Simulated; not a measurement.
# Sr2CuO2Cl2, r2SCAN +U: a self-consistent calculation at fixed positions

Program: an electronic-structure code (development build), plane waves with its own PAW datasets. The cell is strained, with displaced atoms. It was generated, and needn't be a real material.

## Input

Lengths are in Å, energies in eV and positions fractional. Keys for the starting density, mixing and convergence are left out.

```yaml
crystal:
  lattice:
    - [0.021495, 4.016279, 0.005986]
    - [4.001616, 0.021495, 0.014416]
    - [1.983235, 2.007128, -7.879498]
  atoms:
    - { symbol: Sr, position: [0.441255, 0.403941, 0.225464] }
    - { symbol: Sr, position: [0.605231, 0.589825, 0.788727] }
    - { symbol: Cu, position: [0.951018, 0.007678, 0.000856], spin: 1.0 }
    - { symbol: O, position: [0.446091, 0.974033, 0.997481] }
    - { symbol: O, position: [0.04539, 0.46856, 0.990993] }
    - { symbol: Cl, position: [0.168906, 0.138393, 0.635359] }
    - { symbol: Cl, position: [0.818872, 0.811821, 0.36905] }
kpoints:
  mp_grid: { grid: [5, 5, 3], shift: [0.0, 0.5, 0.0] }
magnetization:
  spin_polarized: true
scf:
  occupations: { method: fermi_dirac }
hamiltonian:
  pseudopotentials: { kind: paw }
  xc: r2scan
  hubbard:
    projectors: all-electron-ortho-atomic
    sites: [{ species: Cu, l: d, u_eff: 4.97 }]
basis:
  ecutwfc: 500
```

## Result

- Free energy: -17055.3909 eV per cell, -2436.4844 eV per atom (its zero depends on the PAW datasets)
- Energy extrapolated to zero smearing: -17055.3858 eV per cell
- Valence electrons: 65
- k-points at the start of the run: 38
- Spin: collinear
- Total spin moment of the cell: about 1.0 μB

Electrons near each atom are the smooth valence density's integral over a sphere (radii in Å: Sr 1.40, Cu 1.40, O 0.95, Cl 1.28). The spheres may overlap, only waves up to 11 Å⁻¹ are summed, and the values aren't ionic charges. The spin moments are the program's own, from other spheres that don't overlap.

| Atom | Electrons | Spin moment, μB |
|---|---|---|
| Sr 1 | 8.03 | 0.00 |
| Sr 2 | 8.06 | 0.00 |
| Cu 3 | 18.84 | 0.62 |
| O 4 | 5.68 | 0.15 |
| O 5 | 5.68 | 0.17 |
| Cl 6 | 6.27 | 0.00 |
| Cl 7 | 6.28 | 0.00 |

Eigenvalues of the Hubbard occupation matrices (spin up; spin down):

- Cu 3 3d: 0.99 0.99 1.00 1.00 1.00; 0.41 0.98 0.99 1.00 1.00

Long-wave Fourier components of the smooth valence density, as the integral over the cell of the density times exp(-iG·r), in electrons:

| h k l | d, Å | Re | Im |
|---|---|---|---|
| 0 0 1 | 7.889 | 24.7 | 0.34 |
| 0 0 2 | 3.945 | 14.3 | 1.59 |
| 1 0 0 | 3.895 | 9.16 | 3.33 |
| 1 0 1 | 3.889 | 11.0 | 3.33 |
| 0 1 0 | 3.885 | 10.7 | -0.36 |
| 0 1 1 | 3.872 | 10.2 | -0.65 |
| 1 0 -1 | 3.196 | 9.65 | 0.79 |
| 0 1 -1 | 3.196 | 11.0 | -1.63 |
| 1 0 2 | 3.188 | 13.1 | 0.28 |
| 0 1 2 | 3.174 | 13.5 | -2.73 |
| 1 1 1 | 2.850 | 20.1 | 1.25 |
| 1 -1 0 | 2.820 | 19.8 | 4.03 |
| 1 1 0 | 2.687 | 5.94 | 0.80 |
| 1 1 2 | 2.674 | 0.30 | 0.47 |

This state isn't known to be the ground state.
